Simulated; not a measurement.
# Cr2Se, HSE06: a self-consistent calculation at fixed positions

Program: an electronic-structure code (development build), plane waves with its own PAW datasets. The cell is a known structure type with other elements put in, at an estimated volume. It was generated, and needn't be a real material.

## Input

Lengths are in Å, energies in eV and positions fractional. Keys for the starting density, mixing and convergence are left out.

```yaml
crystal:
  lattice:
    - [0.0, 2.865533, 2.865533]
    - [2.865533, 0.0, 2.865533]
    - [2.865533, 2.865533, 0.0]
  atoms:
    - { symbol: Cr, position: [0.25, 0.25, 0.25], spin: 3.0 }
    - { symbol: Cr, position: [0.5, 0.5, 0.5], spin: 3.0 }
    - { symbol: Se, position: [0.0, 0.0, 0.0], spin: 0.0 }
kpoints:
  mp_grid: { grid: [5, 5, 5], shift: [0, 0, 0] }
magnetization:
  spin_polarized: true
scf:
  occupations: { method: fermi_dirac, width: 0.0303 }
hamiltonian:
  pseudopotentials: { kind: paw }
  xc: hse06
basis:
  ecutwfc: 420
```

## Result

- Free energy: -12223.9484 eV per cell, -4074.6495 eV per atom (its zero depends on the PAW datasets)
- Energy extrapolated to zero smearing: -12223.9474 eV per cell
- Valence electrons: 44
- k-points at the start of the run: 10
- Spin: collinear
- Total spin moment of the cell: about 0.3 μB

Electrons near each atom are the smooth valence density's integral over a sphere (radii in Å: Cr 1.40, Se 1.40). The spheres may overlap, only waves up to 11 Å⁻¹ are summed, and the values aren't ionic charges. The spin moments are the program's own, from other spheres that don't overlap.

| Atom | Electrons | Spin moment, μB |
|---|---|---|
| Cr 1 | 13.80 | -3.33 |
| Cr 2 | 13.39 | 3.55 |
| Se 3 | 15.36 | 0.04 |

Long-wave Fourier components of the smooth valence density, as its integral over the cell times exp(-iG·r), in electrons:

| h k l | d, Å | Re | Im |
|---|---|---|---|
| 0 0 1 | 3.309 | 1.48 | -10.1 |
| 0 1 0 | 3.309 | 1.48 | -10.1 |
| 1 0 0 | 3.309 | 1.48 | -10.1 |
| 1 1 1 | 3.309 | 1.48 | 10.1 |
| 0 1 1 | 2.865 | 10.6 | 0.00 |
| 1 0 1 | 2.865 | 10.6 | 0.00 |
| 1 1 0 | 2.865 | 10.6 | 0.00 |
| 0 1 -1 | 2.026 | 21.5 | 0.00 |
| 1 0 -1 | 2.026 | 21.5 | 0.00 |
| 1 1 2 | 2.026 | 21.5 | 0.00 |
| 1 2 1 | 2.026 | 21.5 | 0.00 |
| 1 -1 0 | 2.026 | 21.5 | 0.00 |
| 2 1 1 | 2.026 | 21.5 | 0.00 |
| 1 1 -1 | 1.728 | 0.97 | -5.54 |

This state isn't known to be the ground state.
